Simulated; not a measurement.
# Y2Ta2O8, r2SCAN: a self-consistent calculation at fixed positions

Program: an electronic-structure code (development build), plane waves with its own PAW datasets. The cell matches entry 9011071 of the Crystallography Open Database, at 1.001 times its volume per atom.

## Input

Lengths are in Å, energies in eV and positions fractional. Keys for the starting density, mixing and convergence are left out.

```yaml
crystal:
  lattice:
    - [5.294556, 0.0, 0.0]
    - [0.0, 5.453632, 0.0]
    - [-0.573427, 0.0, 5.080212]
  atoms:
    - { symbol: "Y", position: [0.25, 0.7694, 0.0] }
    - { symbol: "Y", position: [0.75, 0.2306, 0.0] }
    - { symbol: Ta, position: [0.25, 0.3056, 0.5] }
    - { symbol: Ta, position: [0.75, 0.6944, 0.5] }
    - { symbol: O, position: [0.49, 0.462, 0.266] }
    - { symbol: O, position: [0.01, 0.462, 0.734] }
    - { symbol: O, position: [0.51, 0.538, 0.734] }
    - { symbol: O, position: [0.99, 0.538, 0.266] }
    - { symbol: O, position: [0.081, 0.069, 0.258] }
    - { symbol: O, position: [0.419, 0.069, 0.742] }
    - { symbol: O, position: [0.919, 0.931, 0.742] }
    - { symbol: O, position: [0.581, 0.931, 0.258] }
kpoints:
  mp_grid: { grid: [4, 4, 4], shift: [0.0, 0.5, 0.0] }
magnetization:
  spin_polarized: false
scf:
  occupations: { method: fermi_dirac }
  lower_state_search: "off"
hamiltonian:
  pseudopotentials: { kind: paw }
  xc: r2scan
basis:
  ecutwfc: 500
```

## Result

- Free energy: -32178.1318 eV per cell, -2681.5110 eV per atom (its zero depends on the PAW datasets)
- Energy extrapolated to zero smearing: -32178.1318 eV per cell
- Valence electrons: 96
- k-points at the start of the run: 20
- Spin: not polarised

Electrons near each atom are the smooth valence density's integral over a sphere (radii in Å: Y 1.40, Ta 1.40, O 0.95). The spheres may overlap, only waves up to 11 Å⁻¹ are summed, and the values aren't ionic charges.

| Atom | Electrons |
|---|---|
| Y 1 | 8.93 |
| Y 2 | 8.93 |
| Ta 3 | 11.64 |
| Ta 4 | 11.64 |
| O 5 | 5.82 |
| O 6 | 5.82 |
| O 7 | 5.82 |
| O 8 | 5.82 |
| O 9 | 5.80 |
| O 10 | 5.80 |
| O 11 | 5.80 |
| O 12 | 5.80 |

Long-wave Fourier components of the smooth valence density, as its integral over the cell times exp(-iG·r), in electrons:

| h k l | d, Å | Re | Im |
|---|---|---|---|
| 0 1 0 | 5.454 | -6.12 | 0.00 |
| 0 0 1 | 5.080 | -6.57 | 0.00 |
| 1 1 0 | 3.786 | -6.47 | 0.00 |
| 1 -1 0 | 3.786 | 6.47 | 0.00 |
| 0 1 1 | 3.717 | 7.95 | 0.00 |
| 0 1 -1 | 3.717 | 7.95 | 0.00 |
| 1 1 -1 | 3.161 | 26.5 | 0.00 |
| 1 -1 -1 | 3.161 | -26.5 | 0.00 |
| 1 1 1 | 2.925 | 19.6 | 0.00 |
| 1 -1 1 | 2.925 | -19.6 | 0.00 |
| 0 2 0 | 2.727 | 8.36 | 0.00 |
| 2 0 0 | 2.631 | 5.27 | 0.00 |
| 0 0 2 | 2.540 | -12.8 | 0.00 |
| 2 0 -1 | 2.451 | 11.2 | 0.00 |

This state isn't known to be the ground state.
